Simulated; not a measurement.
# Cu2Cr4S8, a composed functional: a self-consistent calculation at fixed positions

Program: an electronic-structure code (development build), plane waves with its own PAW datasets. The cell matches entry 9012141 of the Crystallography Open Database, at 0.992 times its volume per atom.

## Input

Lengths are in Å, energies in eV and positions fractional. Keys for the starting density, mixing and convergence are left out.

```yaml
crystal:
  lattice:
    - [0.0, 4.89192558, 4.89192558]
    - [4.89192558, 0.0, 4.89192558]
    - [4.89192558, 4.89192558, 0.0]
  atoms:
    - { symbol: Cu, position: [0.0, 0.0, 0.0] }
    - { symbol: Cu, position: [0.25, 0.25, 0.25] }
    - { symbol: Cr, position: [0.625, 0.625, 0.625] }
    - { symbol: Cr, position: [0.125, 0.625, 0.625] }
    - { symbol: Cr, position: [0.625, 0.625, 0.125] }
    - { symbol: Cr, position: [0.625, 0.125, 0.625] }
    - { symbol: S, position: [0.383, 0.383, 0.383] }
    - { symbol: S, position: [0.399, 0.867, 0.867] }
    - { symbol: S, position: [0.383, 0.383, 0.851] }
    - { symbol: S, position: [0.867, 0.399, 0.867] }
    - { symbol: S, position: [0.851, 0.383, 0.383] }
    - { symbol: S, position: [0.867, 0.867, 0.867] }
    - { symbol: S, position: [0.383, 0.851, 0.383] }
    - { symbol: S, position: [0.867, 0.867, 0.399] }
kpoints:
  mp_grid: { grid: [3, 3, 3], shift: [0.0, 0.0, 0.0] }
magnetization:
  spin_polarized: false
scf:
  occupations: { method: cold, width: 0.0216 }
  lower_state_search: "off"
hamiltonian:
  pseudopotentials: { kind: paw }
  xc: { exchange: r2scan, correlation: pbesol }
basis:
  ecutwfc: 500
```

## Result

- Free energy: -34092.5183 eV per cell, -2435.1799 eV per atom (its zero depends on the PAW datasets)
- Energy extrapolated to zero smearing: -34092.5179 eV per cell
- Valence electrons: 142
- k-points at the start of the run: 4
- Spin: not polarised

Electrons near each atom are the smooth valence density's integral over a sphere (radii in Å: Cu 1.40, Cr 1.40, S 1.32). The spheres may overlap, only waves up to 11 Å⁻¹ are summed, and the values aren't ionic charges.

| Atom | Electrons |
|---|---|
| Cu 1 | 18.82 |
| Cu 2 | 18.82 |
| Cr 3 | 13.51 |
| Cr 4 | 13.51 |
| Cr 5 | 13.51 |
| Cr 6 | 13.51 |
| S 7 | 5.53 |
| S 8 | 5.53 |
| S 9 | 5.53 |
| S 10 | 5.53 |
| S 11 | 5.53 |
| S 12 | 5.53 |
| S 13 | 5.53 |
| S 14 | 5.53 |

Long-wave Fourier components of the smooth valence density, as its integral over the cell times exp(-iG·r), in electrons:

| h k l | d, Å | Re | Im |
|---|---|---|---|
| 0 0 1 | 5.649 | -1.87 | 1.87 |
| 0 1 0 | 5.649 | -1.87 | 1.87 |
| 1 0 0 | 5.649 | -1.87 | 1.87 |
| 1 1 1 | 5.649 | -1.87 | -1.87 |
| 0 1 -1 | 3.459 | 31.0 | 0.00 |
| 1 0 -1 | 3.459 | 31.0 | 0.00 |
| 1 1 2 | 3.459 | 31.0 | 0.00 |
| 1 2 1 | 3.459 | 31.0 | 0.00 |
| 1 -1 0 | 3.459 | 31.0 | 0.00 |
| 2 1 1 | 3.459 | 31.0 | 0.00 |
| 0 1 2 | 2.950 | 27.1 | 27.1 |
| 0 2 1 | 2.950 | 27.1 | 27.1 |
| 1 0 2 | 2.950 | 27.1 | 27.1 |
| 1 1 -1 | 2.950 | 27.1 | -27.1 |

This state isn't known to be the ground state.
